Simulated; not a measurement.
# Cu2Bi4S8K2, r2SCAN: a self-consistent calculation at fixed positions

Program: an electronic-structure code (development build), plane waves with its own PAW datasets. The cell matches entry 1527007 of the Crystallography Open Database, at 0.977 times its volume per atom.

## Input

Lengths are in Å, energies in eV and positions fractional. Keys for the starting density, mixing and convergence are left out.

```yaml
crystal:
  lattice:
    - [3.995952, 0.0, 0.0]
    - [1.997976, -6.831407, 0.0]
    - [0.0, 0.0, -14.148008]
  atoms:
    - { symbol: Cu, position: [0.1484, 0.7032, 0.5202] }
    - { symbol: Cu, position: [0.8516, 0.2968, 0.0202] }
    - { symbol: Bi, position: [0.38567, 0.22866, 0.82351] }
    - { symbol: Bi, position: [0.61433, 0.77134, 0.32351] }
    - { symbol: S, position: [0.2556, 0.4888, 0.368] }
    - { symbol: S, position: [0.7444, 0.5112, 0.868] }
    - { symbol: S, position: [0.2681, 0.4638, 0.637] }
    - { symbol: S, position: [0.7319, 0.5362, 0.137] }
    - { symbol: Bi, position: [0.65449, 0.69102, 0.70689] }
    - { symbol: Bi, position: [0.34551, 0.30898, 0.20689] }
    - { symbol: S, position: [0.0168, 0.9664, 0.7745] }
    - { symbol: S, position: [0.9832, 0.0336, 0.2745] }
    - { symbol: K, position: [0.1122, 0.7756, 0.9955] }
    - { symbol: K, position: [0.8878, 0.2244, 0.4955] }
    - { symbol: S, position: [0.4318, 0.1364, 0.0001] }
    - { symbol: S, position: [0.5682, 0.8636, 0.5001] }
kpoints:
  mp_grid: { grid: [5, 3, 2], shift: [0.0, 0.0, 0.0] }
magnetization:
  spin_polarized: false
scf:
  occupations: { method: fermi_dirac }
  lower_state_search: "off"
hamiltonian:
  pseudopotentials: { kind: paw }
  xc: r2scan
basis:
  ecutwfc: 500
```

## Result

- Free energy: -73248.4117 eV per cell, -4578.0257 eV per atom (its zero depends on the PAW datasets)
- Energy extrapolated to zero smearing: -73248.4103 eV per cell
- Valence electrons: 164
- k-points at the start of the run: 16
- Spin: not polarised

Electrons near each atom are the smooth valence density's integral over a sphere (radii in Å: Cu 1.40, Bi 1.40, S 1.32, K 1.40). The spheres may overlap, only waves up to 11 Å⁻¹ are summed, and the values aren't ionic charges.

| Atom | Electrons |
|---|---|
| Cu 1 | 18.66 |
| Cu 2 | 18.66 |
| Bi 3 | 12.65 |
| Bi 4 | 12.65 |
| S 5 | 5.36 |
| S 6 | 5.36 |
| S 7 | 5.36 |
| S 8 | 5.36 |
| Bi 9 | 12.67 |
| Bi 10 | 12.67 |
| S 11 | 5.30 |
| S 12 | 5.30 |
| K 13 | 7.84 |
| K 14 | 7.84 |
| S 15 | 5.45 |
| S 16 | 5.45 |

Long-wave Fourier components of the smooth valence density, as its integral over the cell times exp(-iG·r), in electrons:

| h k l | d, Å | Re | Im |
|---|---|---|---|
| 0 0 2 | 7.074 | 10.6 | 2.43 |
| 0 1 0 | 6.831 | -17.2 | 0.00 |
| 0 1 1 | 6.152 | -5.87 | -41.1 |
| 0 1 -1 | 6.152 | 5.87 | -41.1 |
| 0 1 2 | 4.914 | -2.51 | 11.6 |
| 0 1 -2 | 4.914 | -2.51 | -11.6 |
| 0 1 3 | 3.881 | -1.65 | 7.59 |
| 0 1 -3 | 3.881 | 1.65 | 7.59 |
| 1 0 0 | 3.835 | 2.31 | 0.00 |
| 1 1 0 | 3.835 | 2.31 | 0.00 |
| 1 0 1 | 3.702 | 0.45 | 14.1 |
| 1 0 -1 | 3.702 | -0.45 | 14.1 |
| 1 1 1 | 3.702 | -0.45 | -14.1 |
| 1 1 -1 | 3.702 | 0.45 | -14.1 |

This state isn't known to be the ground state.
